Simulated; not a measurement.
# Ca2Ni2Ge2Au2, PBE: a self-consistent calculation at fixed positions

Program: an electronic-structure code (development build), plane waves with its own PAW datasets. The cell is a known structure type with other elements put in, at an estimated volume. It was generated, and needn't be a real material.

## Input

Lengths are in Å, energies in eV and positions fractional. Keys for the starting density, mixing and convergence are left out.

```yaml
crystal:
  lattice:
    - [4.232248, 0.0, 0.0]
    - [0.0, 4.232248, 0.0]
    - [0.0, 0.0, 8.211228]
  atoms:
    - { symbol: Ca, position: [0.25, 0.25, 0.15473] }
    - { symbol: Ca, position: [0.75, 0.75, 0.84527] }
    - { symbol: Ni, position: [0.75, 0.25, 0.5] }
    - { symbol: Ni, position: [0.25, 0.75, 0.5] }
    - { symbol: Ge, position: [0.25, 0.25, 0.65441] }
    - { symbol: Ge, position: [0.75, 0.75, 0.34559] }
    - { symbol: Au, position: [0.75, 0.25, 0.0] }
    - { symbol: Au, position: [0.25, 0.75, 0.0] }
kpoints:
  mp_grid: { grid: [4, 4, 3], shift: [0.5, 0.5, 0.5] }
magnetization:
  spin_polarized: false
scf:
  occupations: { method: fermi_dirac }
  lower_state_search: "off"
hamiltonian:
  pseudopotentials: { kind: paw }
  xc: pbe
basis:
  ecutwfc: 420
```

## Result

- Free energy: -50200.1029 eV per cell, -6275.0129 eV per atom (its zero depends on the PAW datasets)
- Energy extrapolated to zero smearing: -50200.0577 eV per cell
- Valence electrons: 122
- k-points at the start of the run: 6
- Spin: not polarised

Electrons near each atom are the smooth valence density's integral over a sphere (radii in Å: Ca 1.40, Ni 1.38, Ge 1.40, Au 1.40). The spheres may overlap, only waves up to 11 Å⁻¹ are summed, and the values aren't ionic charges.

| Atom | Electrons |
|---|---|
| Ca 1 | 9.14 |
| Ca 2 | 9.14 |
| Ni 3 | 17.58 |
| Ni 4 | 17.58 |
| Ge 5 | 12.97 |
| Ge 6 | 12.97 |
| Au 7 | 18.25 |
| Au 8 | 18.25 |

Long-wave Fourier components of the smooth valence density, as its integral over the cell times exp(-iG·r), in electrons:

| h k l | d, Å | Re | Im |
|---|---|---|---|
| 0 0 1 | 8.211 | -3.79 | 0.00 |
| 0 0 2 | 4.106 | 46.6 | 0.00 |
| 0 1 1 | 3.762 | 6.82 | 0.00 |
| 0 1 -1 | 3.762 | -6.82 | 0.00 |
| 1 0 1 | 3.762 | 6.82 | 0.00 |
| 1 0 -1 | 3.762 | -6.82 | 0.00 |
| 1 1 0 | 2.993 | 20.1 | 0.00 |
| 1 -1 0 | 2.993 | -20.1 | 0.00 |
| 0 1 2 | 2.947 | -28.2 | 0.00 |
| 0 1 -2 | 2.947 | 28.2 | 0.00 |
| 1 0 2 | 2.947 | -28.2 | 0.00 |
| 1 0 -2 | 2.947 | 28.2 | 0.00 |
| 1 1 1 | 2.812 | 0.21 | 0.00 |
| 1 1 -1 | 2.812 | 0.21 | 0.00 |

This state isn't known to be the ground state.
